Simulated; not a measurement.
# Sb6Sc6, r2SCAN: a self-consistent calculation at fixed positions

Program: an electronic-structure code (development build), plane waves with its own PAW datasets. The cell is a slab in vacuum. It was generated, and needn't be a real material.

## Input

Lengths are in Å, energies in eV and positions fractional. Keys for the starting density, mixing and convergence are left out.

```yaml
crystal:
  lattice:
    - [4.372749, 0.0, 0.0]
    - [0.030604, -4.474087, 0.0]
    - [0.0, 0.0, 30.487159]
  atoms:
    - { symbol: Sb, position: [0.735462, 0.266741, 0.049962] }
    - { symbol: Sb, position: [0.250677, 0.742824, 0.147506] }
    - { symbol: Sb, position: [0.766831, 0.26036, 0.247268] }
    - { symbol: Sb, position: [0.264913, 0.764993, 0.344191] }
    - { symbol: Sb, position: [0.80246, 0.258361, 0.442674] }
    - { symbol: Sb, position: [0.307816, 0.7875, 0.544367] }
    - { symbol: Sc, position: [0.269798, 0.744944, 0.049131] }
    - { symbol: Sc, position: [0.767991, 0.263571, 0.146304] }
    - { symbol: Sc, position: [0.278965, 0.753611, 0.24941] }
    - { symbol: Sc, position: [0.763924, 0.252554, 0.346465] }
    - { symbol: Sc, position: [0.313039, 0.782715, 0.444973] }
    - { symbol: Sc, position: [0.797482, 0.274175, 0.543271] }
kpoints:
  mp_grid: { grid: [4, 4, 1], shift: [0.5, 0.0, 0.0] }
magnetization:
  spin_polarized: false
scf:
  occupations: { method: methfessel_paxton, width: 0.0335 }
  lower_state_search: "off"
hamiltonian:
  pseudopotentials: { kind: paw }
  xc: r2scan
basis:
  ecutwfc: 500
```

## Result

- Free energy: -51848.5462 eV per cell, -4320.7122 eV per atom (its zero depends on the PAW datasets)
- Energy extrapolated to zero smearing: -51848.5462 eV per cell
- Valence electrons: 156
- k-points at the start of the run: 8
- Spin: not polarised

Electrons near each atom are the smooth valence density's integral over a sphere (radii in Å: Sb 1.40, Sc 1.40). The spheres may overlap, only waves up to 11 Å⁻¹ are summed, and the values aren't ionic charges.

| Atom | Electrons |
|---|---|
| Sb 1 | 13.19 |
| Sb 2 | 13.21 |
| Sb 3 | 13.21 |
| Sb 4 | 13.24 |
| Sb 5 | 13.23 |
| Sb 6 | 13.16 |
| Sc 7 | 9.22 |
| Sc 8 | 9.26 |
| Sc 9 | 9.26 |
| Sc 10 | 9.27 |
| Sc 11 | 9.25 |
| Sc 12 | 9.20 |

Long-wave Fourier components of the smooth valence density, as the integral over the cell of the density times exp(-iG·r), in electrons:

| h k l | d, Å | Re | Im |
|---|---|---|---|
| 0 0 1 | 30.487 | -23.2 | -77.6 |
| 0 0 2 | 15.244 | 19.8 | -13.0 |
| 0 0 3 | 10.162 | -13.8 | -12.9 |
| 0 0 4 | 7.622 | 7.94 | -22.6 |
| 0 0 5 | 6.097 | -3.91 | -0.30 |
| 0 0 6 | 5.081 | -5.50 | -19.3 |
| 0 1 0 | 4.474 | 0.25 | -0.34 |
| 0 1 1 | 4.427 | -6.39 | -1.94 |
| 0 1 -1 | 4.427 | -3.92 | -4.51 |
| 1 0 0 | 4.373 | -2.99 | 0.47 |
| 0 0 7 | 4.355 | 11.6 | -3.50 |
| 1 0 1 | 4.328 | 1.09 | 2.95 |
| 1 0 -1 | 4.328 | -1.25 | 3.48 |
| 0 1 2 | 4.293 | 3.73 | 0.92 |

This state isn't known to be the ground state.
